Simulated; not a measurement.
# Tl8Ga8Se16, r2SCAN: a self-consistent calculation at fixed positions

Program: an electronic-structure code (development build), plane waves with its own PAW datasets. The cell is strained, with displaced atoms. It was generated, and needn't be a real material.

## Input

Lengths are in Å, energies in eV and positions fractional. Keys for the starting density, mixing and convergence are left out.

```yaml
crystal:
  lattice:
    - [-7.821786, 0.149772, 6.434934]
    - [8.006583, -8.17882, 6.478888]
    - [3.930061, 4.092721, 3.3355]
  atoms:
    - { symbol: Tl, position: [0.13117, 0.566745, 0.137669] }
    - { symbol: Tl, position: [0.134305, 0.049339, 0.144228] }
    - { symbol: Tl, position: [0.631452, 0.807726, 0.616607] }
    - { symbol: Tl, position: [0.610398, 0.309188, 0.607396] }
    - { symbol: Tl, position: [0.360659, 0.68181, 0.323912] }
    - { symbol: Tl, position: [0.360936, 0.18415, 0.392503] }
    - { symbol: Tl, position: [0.866863, 0.934521, 0.889568] }
    - { symbol: Tl, position: [0.855781, 0.427313, 0.881007] }
    - { symbol: Ga, position: [0.128372, 0.321286, 0.628219] }
    - { symbol: Ga, position: [0.150142, 0.827203, 0.633208] }
    - { symbol: Ga, position: [0.637646, 0.061706, 0.137976] }
    - { symbol: Ga, position: [0.639065, 0.572482, 0.065317] }
    - { symbol: Ga, position: [0.388693, 0.442459, 0.893692] }
    - { symbol: Ga, position: [0.380566, 0.933823, 0.880419] }
    - { symbol: Ga, position: [0.885387, 0.187213, 0.345026] }
    - { symbol: Ga, position: [0.875298, 0.683145, 0.395334] }
    - { symbol: Se, position: [0.44829, 0.454682, 0.247991] }
    - { symbol: Se, position: [0.435158, 0.967505, 0.188123] }
    - { symbol: Se, position: [0.936047, 0.222494, 0.722537] }
    - { symbol: Se, position: [0.929937, 0.716942, 0.723397] }
    - { symbol: Se, position: [0.333416, 0.745081, 0.837584] }
    - { symbol: Se, position: [0.349866, 0.266093, 0.84148] }
    - { symbol: Se, position: [0.82001, 0.006841, 0.343648] }
    - { symbol: Se, position: [0.822609, 0.503147, 0.332649] }
    - { symbol: Se, position: [0.074887, 0.286488, 0.266411] }
    - { symbol: Se, position: [0.087855, 0.777816, 0.241804] }
    - { symbol: Se, position: [0.574903, 0.031813, 0.754831] }
    - { symbol: Se, position: [0.576637, 0.538361, 0.740541] }
    - { symbol: Se, position: [0.175507, 0.488999, 0.688753] }
    - { symbol: Se, position: [0.186652, 0.99873, 0.661314] }
    - { symbol: Se, position: [0.68218, 0.728753, 0.166588] }
    - { symbol: Se, position: [0.660292, 0.254431, 0.159111] }
kpoints:
  mp_grid: { grid: [2, 2, 3], shift: [0.0, 0.5, 0.0] }
magnetization:
  spin_polarized: false
scf:
  occupations: { method: fermi_dirac }
  lower_state_search: "off"
hamiltonian:
  pseudopotentials: { kind: paw }
  xc: r2scan
basis:
  ecutwfc: 500
```

## Result

- Free energy: -209658.4301 eV per cell, -6551.8259 eV per atom (its zero depends on the PAW datasets)
- Energy extrapolated to zero smearing: -209658.4291 eV per cell
- Valence electrons: 464
- k-points at the start of the run: 6
- Spin: not polarised

Electrons near each atom are the smooth valence density's integral over a sphere (radii in Å: Tl 1.40, Ga 1.40, Se 1.40). The spheres may overlap, only waves up to 11 Å⁻¹ are summed, and the values aren't ionic charges.

| Atom | Electrons |
|---|---|
| Tl 1 | 11.18 |
| Tl 2 | 11.14 |
| Tl 3 | 11.15 |
| Tl 4 | 11.19 |
| Tl 5 | 11.21 |
| Tl 6 | 11.18 |
| Tl 7 | 11.16 |
| Tl 8 | 11.16 |
| Ga 9 | 12.27 |
| Ga 10 | 12.08 |
| Ga 11 | 12.29 |
| Ga 12 | 12.30 |
| Ga 13 | 12.26 |
| Ga 14 | 12.46 |
| Ga 15 | 12.23 |
| Ga 16 | 12.21 |
| Se 17 | 15.11 |
| Se 18 | 15.37 |
| Se 19 | 15.14 |
| Se 20 | 15.11 |
| Se 21 | 15.05 |
| Se 22 | 15.07 |
| Se 23 | 15.17 |
| Se 24 | 15.06 |
| Se 25 | 15.21 |
| Se 26 | 14.99 |
| Se 27 | 15.09 |
| Se 28 | 15.20 |
| Se 29 | 15.13 |
| Se 30 | 15.15 |
| Se 31 | 15.18 |
| Se 32 | 14.98 |

Long-wave Fourier components of the smooth valence density, as its integral over the cell times exp(-iG·r), in electrons:

| h k l | d, Å | Re | Im |
|---|---|---|---|
| 0 1 0 | 12.681 | -4.89 | -0.18 |
| 1 0 0 | 9.942 | -8.04 | 0.80 |
| 1 -1 0 | 8.426 | 0.59 | -5.75 |
| 1 1 0 | 7.336 | 1.38 | -2.16 |
| 0 0 1 | 6.381 | 6.25 | -1.41 |
| 0 2 0 | 6.340 | 0.48 | 2.52 |
| 0 1 1 | 6.250 | -3.20 | 4.81 |
| 1 -1 -1 | 5.732 | -6.28 | -3.13 |
| 1 -2 0 | 5.727 | -75.2 | 5.16 |
| 1 0 -1 | 5.621 | -80.7 | 4.73 |
| 0 1 -1 | 5.274 | 0.81 | 8.79 |
| 1 0 1 | 5.150 | -5.70 | -6.55 |
| 0 2 1 | 5.059 | -11.7 | 5.91 |
| 1 2 0 | 5.032 | -10.1 | 1.02 |

This state isn't known to be the ground state.
